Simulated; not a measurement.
# BeMo, r2SCAN: a self-consistent calculation at fixed positions

Program: an electronic-structure code (development build), plane waves with its own PAW datasets. The cell is a known structure type with other elements put in, at an estimated volume. It was generated, and needn't be a real material.

## Input

Lengths are in Å, energies in eV and positions fractional. Keys for the starting density, mixing and convergence are left out.

```yaml
crystal:
  lattice:
    - [2.78553, 0.0, 0.0]
    - [0.0, 2.78553, 0.0]
    - [0.0, 0.0, 2.78553]
  atoms:
    - { symbol: Be, position: [0.0, 0.0, 0.0] }
    - { symbol: Mo, position: [0.5, 0.5, 0.5] }
kpoints:
  mp_grid: { grid: [6, 6, 6], shift: [0.5, 0.5, 0.5] }
magnetization:
  spin_polarized: false
scf:
  occupations: { method: fermi_dirac }
  lower_state_search: "off"
hamiltonian:
  pseudopotentials: { kind: paw }
  xc: r2scan
basis:
  ecutwfc: 500
```

## Result

- Free energy: -5060.2784 eV per cell, -2530.1392 eV per atom (its zero depends on the PAW datasets)
- Energy extrapolated to zero smearing: -5060.2465 eV per cell
- Valence electrons: 16
- k-points at the start of the run: 10
- Spin: not polarised

Electrons near each atom are the smooth valence density's integral over a sphere (radii in Å: Be 1.31, Mo 1.40). The spheres may overlap, only waves up to 11 Å⁻¹ are summed, and the values aren't ionic charges.

| Atom | Electrons |
|---|---|
| Be 1 | 2.73 |
| Mo 2 | 13.08 |

Long-wave Fourier components of the smooth valence density, as its integral over the cell times exp(-iG·r), in electrons:

| h k l | d, Å | Re | Im |
|---|---|---|---|
| 0 0 1 | 2.785 | -6.60 | 0.00 |
| 0 1 0 | 2.785 | -6.60 | 0.00 |
| 1 0 0 | 2.785 | -6.60 | 0.00 |
| 0 1 1 | 1.970 | 4.23 | 0.00 |
| 0 1 -1 | 1.970 | 4.23 | 0.00 |
| 1 0 1 | 1.970 | 4.23 | 0.00 |
| 1 0 -1 | 1.970 | 4.23 | 0.00 |
| 1 1 0 | 1.970 | 4.23 | 0.00 |
| 1 -1 0 | 1.970 | 4.23 | 0.00 |
| 1 1 1 | 1.608 | -2.74 | 0.00 |
| 1 1 -1 | 1.608 | -2.74 | 0.00 |
| 1 -1 1 | 1.608 | -2.74 | 0.00 |
| 1 -1 -1 | 1.608 | -2.74 | 0.00 |
| 0 0 2 | 1.393 | 1.80 | 0.00 |

This state isn't known to be the ground state.
